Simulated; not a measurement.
# Cs, a composed functional: a self-consistent calculation at fixed positions

Program: an electronic-structure code (development build), plane waves with its own PAW datasets. The system is an isolated atom, molecule or cluster in a periodic box.

## Input

Lengths are in Å, energies in eV and positions fractional. Keys for the starting density, mixing and convergence are left out.

```yaml
crystal:
  lattice:
    - [10.163592, 0.0, 0.0]
    - [0.0, 11.84048, 0.0]
    - [0.0, 0.0, 11.132025]
  atoms:
    - { symbol: Cs, position: [0.989734, 0.288967, 0.26952] }
kpoints:
  mp_grid: { grid: [1, 1, 1], shift: [0.0, 0.0, 0.0] }
magnetization:
  spin_polarized: false
scf:
  occupations: { method: methfessel_paxton, width: 0.0296 }
  lower_state_search: "off"
hamiltonian:
  pseudopotentials: { kind: paw }
  xc: { exchange: slater, correlation: vwn5 }
basis:
  ecutwfc: 420
```

## Result

- Free energy: -5504.5698 eV per cell, -5504.5698 eV per atom (its zero depends on the PAW datasets)
- Energy extrapolated to zero smearing: -5504.5677 eV per cell
- Valence electrons: 9
- k-points at the start of the run: 1
- Spin: not polarised

Electrons near each atom are the smooth valence density's integral over a sphere (radii in Å: Cs 1.40). The spheres may overlap, only waves up to 11 Å⁻¹ are summed, and the values aren't ionic charges.

| Atom | Electrons |
|---|---|
| Cs 1 | 6.64 |

Long-wave Fourier components of the smooth valence density, as its integral over the cell times exp(-iG·r), in electrons:

| h k l | d, Å | Re | Im |
|---|---|---|---|
| 0 1 0 | 11.841 | -1.97 | -7.90 |
| 0 0 1 | 11.132 | -0.98 | -7.97 |
| 1 0 0 | 10.164 | 7.82 | 0.51 |
| 0 1 1 | 8.110 | -6.87 | 2.65 |
| 0 1 -1 | 8.110 | 7.31 | -0.90 |
| 1 1 0 | 7.712 | -1.29 | -7.10 |
| 1 -1 0 | 7.712 | -2.19 | 6.87 |
| 1 0 1 | 7.506 | -0.41 | -7.12 |
| 1 0 -1 | 7.506 | -1.33 | 7.01 |
| 1 1 1 | 6.339 | -6.31 | 1.97 |
| 1 1 -1 | 6.339 | 6.60 | -0.38 |
| 1 -1 1 | 6.339 | 6.50 | 1.23 |
| 1 -1 -1 | 6.339 | -6.01 | -2.77 |
| 0 2 0 | 5.920 | -5.65 | 3.01 |

This state isn't known to be the ground state.
